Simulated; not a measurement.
# Fe2Br6Rb2, PBE: a self-consistent calculation at fixed positions

Program: an electronic-structure code (development build), plane waves with its own PAW datasets. The cell is a known structure type with other elements put in, at an estimated volume. It was generated, and needn't be a real material.

## Input

Lengths are in Å, energies in eV and positions fractional. Keys for the starting density, mixing and convergence are left out.

```yaml
crystal:
  lattice:
    - [3.778411, 6.544397, 0.0]
    - [-3.778411, 6.544397, 0.0]
    - [0.0, 0.0, 6.34733]
  atoms:
    - { symbol: Fe, position: [0.0, 0.0, 0.0] }
    - { symbol: Fe, position: [0.0, 0.0, 0.5] }
    - { symbol: Br, position: [0.165, 0.165, 0.25] }
    - { symbol: Br, position: [0.835, 0.33, 0.75] }
    - { symbol: Br, position: [0.67, 0.165, 0.25] }
    - { symbol: Br, position: [0.835, 0.835, 0.75] }
    - { symbol: Br, position: [0.165, 0.67, 0.25] }
    - { symbol: Br, position: [0.33, 0.835, 0.75] }
    - { symbol: Rb, position: [0.3333, 0.3334, 0.75] }
    - { symbol: Rb, position: [0.6666, 0.6667, 0.25] }
kpoints:
  mp_grid: { grid: [3, 3, 3], shift: [0.0, 0.0, 0.0] }
magnetization:
  spin_polarized: false
scf:
  occupations: { method: fermi_dirac }
  lower_state_search: "off"
hamiltonian:
  pseudopotentials: { kind: paw }
  xc: pbe
basis:
  ecutwfc: 420
```

## Result

- Free energy: -32201.6172 eV per cell, -3220.1617 eV per atom (its zero depends on the PAW datasets)
- Energy extrapolated to zero smearing: -32201.4483 eV per cell
- Valence electrons: 92
- k-points at the start of the run: 8
- Spin: not polarised

Electrons near each atom are the smooth valence density's integral over a sphere (radii in Å: Fe 1.40, Br 1.40, Rb 1.40). The spheres may overlap, only waves up to 11 Å⁻¹ are summed, and the values aren't ionic charges.

| Atom | Electrons |
|---|---|
| Fe 1 | 15.13 |
| Fe 2 | 15.13 |
| Br 3 | 6.04 |
| Br 4 | 6.04 |
| Br 5 | 6.04 |
| Br 6 | 6.04 |
| Br 7 | 6.04 |
| Br 8 | 6.04 |
| Rb 9 | 7.43 |
| Rb 10 | 7.43 |

Long-wave Fourier components of the smooth valence density, as the integral over the cell of the density times exp(-iG·r), in electrons:

| h k l | d, Å | Re | Im |
|---|---|---|---|
| 0 1 0 | 6.544 | 28.4 | 0.00 |
| 1 0 0 | 6.544 | 28.4 | 0.00 |
| 1 1 0 | 6.544 | 28.4 | 0.00 |
| 0 1 1 | 4.556 | 2.45 | 0.00 |
| 0 1 -1 | 4.556 | -2.45 | 0.00 |
| 1 0 1 | 4.556 | 2.45 | 0.00 |
| 1 0 -1 | 4.556 | -2.45 | 0.00 |
| 1 1 1 | 4.556 | -2.45 | 0.00 |
| 1 1 -1 | 4.556 | 2.45 | 0.00 |
| 1 -1 0 | 3.778 | 27.7 | 0.01 |
| 1 2 0 | 3.778 | 27.7 | 0.00 |
| 2 1 0 | 3.778 | 27.7 | 0.00 |
| 0 2 0 | 3.272 | 9.30 | 0.00 |
| 2 0 0 | 3.272 | 9.30 | 0.00 |

This state isn't known to be the ground state. Spin polarisation was switched off, and a magnetic state may lie much lower.
